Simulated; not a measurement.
# Zn2LaAu2, a composed functional: a self-consistent calculation at fixed positions

Program: an electronic-structure code (development build), plane waves with its own PAW datasets. The cell is a known structure type with other elements put in, at an estimated volume. It was generated, and needn't be a real material.

## Input

Lengths are in Å, energies in eV and positions fractional. Keys for the starting density, mixing and convergence are left out.

```yaml
crystal:
  lattice:
    - [4.265408, 0.0, 0.0]
    - [-2.132704, 3.693952, 0.0]
    - [0.0, 0.0, 7.168881]
  atoms:
    - { symbol: Zn, position: [0.3333, 0.6667, 0.6307] }
    - { symbol: Zn, position: [0.6667, 0.3333, 0.3693] }
    - { symbol: La, position: [0.0, 0.0, 0.0] }
    - { symbol: Au, position: [0.3333, 0.6667, 0.2571] }
    - { symbol: Au, position: [0.6667, 0.3333, 0.7429] }
kpoints:
  mp_grid: { grid: [5, 5, 3], shift: [0.0, 0.0, 0.0] }
magnetization:
  spin_polarized: false
scf:
  occupations: { method: fermi_dirac, width: 0.0578 }
  lower_state_search: "off"
hamiltonian:
  pseudopotentials: { kind: paw }
  xc: { exchange: r2scan, correlation: pbe }
basis:
  ecutwfc: 500
```

## Result

- Free energy: -39239.4667 eV per cell, -7847.8933 eV per atom (its zero depends on the PAW datasets)
- Energy extrapolated to zero smearing: -39239.4393 eV per cell
- Valence electrons: 73
- k-points at the start of the run: 24
- Spin: not polarised

Electrons near each atom are the smooth valence density's integral over a sphere (radii in Å: Zn 1.40, La 1.40, Au 1.40). The spheres may overlap, only waves up to 11 Å⁻¹ are summed, and the values aren't ionic charges.

| Atom | Electrons |
|---|---|
| Zn 1 | 11.30 |
| Zn 2 | 11.30 |
| La 3 | 8.19 |
| Au 4 | 18.03 |
| Au 5 | 18.03 |

Long-wave Fourier components of the smooth valence density, as its integral over the cell times exp(-iG·r), in electrons:

| h k l | d, Å | Re | Im |
|---|---|---|---|
| 0 0 1 | 7.169 | -7.81 | 0.00 |
| 0 1 0 | 3.694 | -17.6 | 0.00 |
| 1 0 0 | 3.694 | -17.6 | 0.00 |
| 1 -1 0 | 3.694 | -17.7 | 0.00 |
| 0 0 2 | 3.584 | -23.0 | 0.00 |
| 0 1 1 | 3.284 | 21.7 | 0.00 |
| 0 1 -1 | 3.284 | 0.40 | 0.00 |
| 1 0 1 | 3.284 | 0.40 | 0.00 |
| 1 0 -1 | 3.284 | 21.7 | 0.00 |
| 1 -1 1 | 3.284 | 21.7 | 0.00 |
| 1 -1 -1 | 3.284 | 0.41 | 0.00 |
| 0 1 2 | 2.572 | 25.3 | 0.00 |
| 0 1 -2 | 2.572 | 1.72 | 0.00 |
| 1 0 2 | 2.572 | 1.72 | 0.00 |

This state isn't known to be the ground state.
